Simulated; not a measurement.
# AuB2, r2SCAN: a self-consistent calculation at fixed positions

Program: an electronic-structure code (development build), plane waves with its own PAW datasets. The cell is a crystal's, with a point defect. It was generated, and needn't be a real material.

## Input

Lengths are in Å, energies in eV and positions fractional. Keys for the starting density, mixing and convergence are left out.

```yaml
crystal:
  lattice:
    - [3.27979, 0.033777, -0.01186]
    - [-1.610643, 2.692375, -0.033258]
    - [-0.013296, -0.050726, 3.547521]
  atoms:
    - { symbol: Au, position: [0.335003, 0.666571, 0.497683] }
    - { symbol: B, position: [0.680263, 0.36359, 0.511534] }
    - { symbol: B, position: [0.994906, 0.002044, 0.003584] }
kpoints:
  mp_grid: { grid: [6, 7, 5], shift: [0.0, 0.0, 0.5] }
magnetization:
  spin_polarized: false
scf:
  occupations: { method: fermi_dirac }
  lower_state_search: "off"
hamiltonian:
  pseudopotentials: { kind: paw }
  xc: r2scan
basis:
  ecutwfc: 500
```

## Result

- Free energy: -13468.8343 eV per cell, -4489.6114 eV per atom (its zero depends on the PAW datasets)
- Energy extrapolated to zero smearing: -13468.8096 eV per cell
- Valence electrons: 25
- k-points at the start of the run: 106
- Spin: not polarised

Electrons near each atom are the smooth valence density's integral over a sphere (radii in Å: Au 1.40, B 1.15). The spheres may overlap, only waves up to 11 Å⁻¹ are summed, and the values aren't ionic charges.

| Atom | Electrons |
|---|---|
| Au 1 | 18.94 |
| B 2 | 4.10 |
| B 3 | 2.37 |

Long-wave Fourier components of the smooth valence density, as its integral over the cell times exp(-iG·r), in electrons:

| h k l | d, Å | Re | Im |
|---|---|---|---|
| 0 0 1 | 3.546 | -13.2 | -0.10 |
| 1 0 0 | 2.832 | -5.02 | -8.34 |
| 1 -1 0 | 2.779 | -4.71 | 8.40 |
| 0 1 0 | 2.708 | -5.02 | 8.28 |
| 1 0 -1 | 2.236 | 5.35 | 6.48 |
| 1 -1 1 | 2.197 | 5.00 | -6.39 |
| 1 0 1 | 2.191 | 4.87 | 6.36 |
| 0 1 -1 | 2.183 | 4.93 | -6.47 |
| 1 -1 -1 | 2.178 | 4.63 | -6.36 |
| 0 1 1 | 2.123 | 4.92 | -6.19 |
| 0 0 2 | 1.773 | 6.07 | 0.09 |
| 2 -1 0 | 1.640 | 4.89 | -0.08 |
| 1 1 0 | 1.596 | 4.52 | -0.06 |
| 1 -2 0 | 1.568 | 4.29 | -0.03 |

This state isn't known to be the ground state.
